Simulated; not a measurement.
# N3Au3Sb2, a composed functional: a self-consistent calculation at fixed positions

Program: an electronic-structure code (development build), plane waves with its own PAW datasets. The cell is a known structure type with other elements put in, at an estimated volume. It was generated, and needn't be a real material.

## Input

Lengths are in Å, energies in eV and positions fractional. Keys for the starting density, mixing and convergence are left out.

```yaml
crystal:
  lattice:
    - [2.689741, 4.658767, 0.0]
    - [-2.689741, 4.658767, 0.0]
    - [-2.689741, 1.55292, 6.036576]
  atoms:
    - { symbol: "N", position: [0.5, 0.0, 0.5] }
    - { symbol: "N", position: [0.0813, 0.8374, 0.2439] }
    - { symbol: "N", position: [0.9187, 0.1626, 0.7561] }
    - { symbol: Au, position: [0.5, 0.5, 0.0] }
    - { symbol: Au, position: [0.0, 0.5, 0.0] }
    - { symbol: Au, position: [0.5, 0.0, 0.0] }
    - { symbol: Sb, position: [0.2471, 0.5058, 0.7413] }
    - { symbol: Sb, position: [0.7529, 0.4942, 0.2587] }
kpoints:
  mp_grid: { grid: [4, 4, 3], shift: [0.0, 0.0, 0.0] }
magnetization:
  spin_polarized: false
scf:
  occupations: { method: tetrahedron }
  lower_state_search: "off"
hamiltonian:
  pseudopotentials: { kind: paw }
  xc: { exchange: r2scan, correlation: pbe }
basis:
  ecutwfc: 500
```

## Result

- Free energy: -53607.3658 eV per cell, -6700.9207 eV per atom (its zero depends on the PAW datasets)
- Valence electrons: 102
- k-points at the start of the run: 17
- Spin: not polarised

Electrons near each atom are the smooth valence density's integral over a sphere (radii in Å: N 1.02, Au 1.40, Sb 1.40). The spheres may overlap, only waves up to 11 Å⁻¹ are summed, and the values aren't ionic charges.

| Atom | Electrons |
|---|---|
| N 1 | 4.14 |
| N 2 | 4.20 |
| N 3 | 4.20 |
| Au 4 | 18.59 |
| Au 5 | 18.59 |
| Au 6 | 18.59 |
| Sb 7 | 14.02 |
| Sb 8 | 14.02 |

Long-wave Fourier components of the smooth valence density, as its integral over the cell times exp(-iG·r), in electrons:

| h k l | d, Å | Re | Im |
|---|---|---|---|
| 0 0 1 | 6.037 | 44.2 | 0.00 |
| 0 1 1 | 4.512 | -11.5 | 0.00 |
| 1 0 0 | 4.512 | -11.5 | 0.00 |
| 1 1 0 | 4.512 | -11.5 | 0.00 |
| 1 0 -1 | 4.143 | -28.0 | 0.00 |
| 0 1 0 | 4.143 | -28.0 | 0.00 |
| 1 1 1 | 4.143 | -28.0 | 0.00 |
| 0 1 2 | 3.247 | 6.45 | 0.00 |
| 1 0 1 | 3.247 | 6.44 | 0.00 |
| 1 1 -1 | 3.247 | 6.44 | 0.00 |
| 0 0 2 | 3.018 | 14.4 | 0.00 |
| 0 1 -1 | 2.859 | -18.1 | 0.00 |
| 1 0 -2 | 2.859 | -18.1 | 0.00 |
| 1 1 2 | 2.859 | -18.1 | 0.00 |

This state isn't known to be the ground state.
